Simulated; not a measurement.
# Mg2F4, HSE06: a self-consistent calculation at fixed positions

Program: an electronic-structure code (development build), plane waves with its own PAW datasets. The cell matches entry 9007534 of the Crystallography Open Database, at 1.036 times its volume per atom.

## Input

Lengths are in Å, energies in eV and positions fractional. Keys for the starting density, mixing and convergence are left out.

```yaml
crystal:
  lattice:
    - [4.675439, 0.0, 0.0]
    - [0.0, 4.675439, 0.0]
    - [0.0, 0.0, 3.051231]
  atoms:
    - { symbol: Mg, position: [0.0, 0.0, 0.0] }
    - { symbol: Mg, position: [0.5, 0.5, 0.5] }
    - { symbol: F, position: [0.3028, 0.3028, 0.0] }
    - { symbol: F, position: [0.1972, 0.8028, 0.5] }
    - { symbol: F, position: [0.6972, 0.6972, 0.0] }
    - { symbol: F, position: [0.8028, 0.1972, 0.5] }
kpoints:
  mp_grid: { grid: [2, 2, 4], shift: [0, 0, 0] }
magnetization:
  spin_polarized: false
scf:
  occupations: { method: gaussian, width: 0.0329 }
hamiltonian:
  pseudopotentials: { kind: paw }
  xc: hse06
basis:
  ecutwfc: 420
```

## Result

The hybrid ran on the mesh above. Its free energy and density were then corrected to a 4×4×6 mesh, by adding the change that a PBE run showed between the two meshes.

- Free energy: -7091.2930 eV per cell, -1181.8822 eV per atom (its zero depends on the PAW datasets)
- Valence electrons: 48
- k-points at the start of the run: 9
- Spin: not polarised

Electrons near each atom are the smooth valence density's integral over a sphere (radii in Å: Mg 1.40, F 0.96). The spheres may overlap, only waves up to 11 Å⁻¹ are summed, and the values aren't ionic charges.

| Atom | Electrons |
|---|---|
| Mg 1 | 9.75 |
| Mg 2 | 9.75 |
| F 3 | 6.81 |
| F 4 | 6.81 |
| F 5 | 6.81 |
| F 6 | 6.81 |

Long-wave Fourier components of the smooth valence density, as its integral over the cell times exp(-iG·r), in electrons:

| h k l | d, Å | Re | Im |
|---|---|---|---|
| 1 1 0 | 3.306 | 17.1 | 0.00 |
| 1 -1 0 | 3.306 | 17.1 | 0.00 |
| 0 1 1 | 2.555 | 6.62 | 0.00 |
| 0 1 -1 | 2.555 | 6.62 | 0.00 |
| 1 0 1 | 2.555 | 6.62 | 0.00 |
| 1 0 -1 | 2.555 | 6.62 | 0.00 |
| 0 2 0 | 2.338 | -2.08 | 0.00 |
| 2 0 0 | 2.338 | -2.08 | 0.00 |
| 1 1 1 | 2.242 | -16.2 | 0.00 |
| 1 1 -1 | 2.242 | -16.2 | 0.00 |
| 1 -1 1 | 2.242 | 16.2 | 0.00 |
| 1 -1 -1 | 2.242 | 16.2 | 0.00 |
| 1 2 0 | 2.091 | 9.86 | 0.00 |
| 1 -2 0 | 2.091 | -9.86 | 0.00 |

This state isn't known to be the ground state.
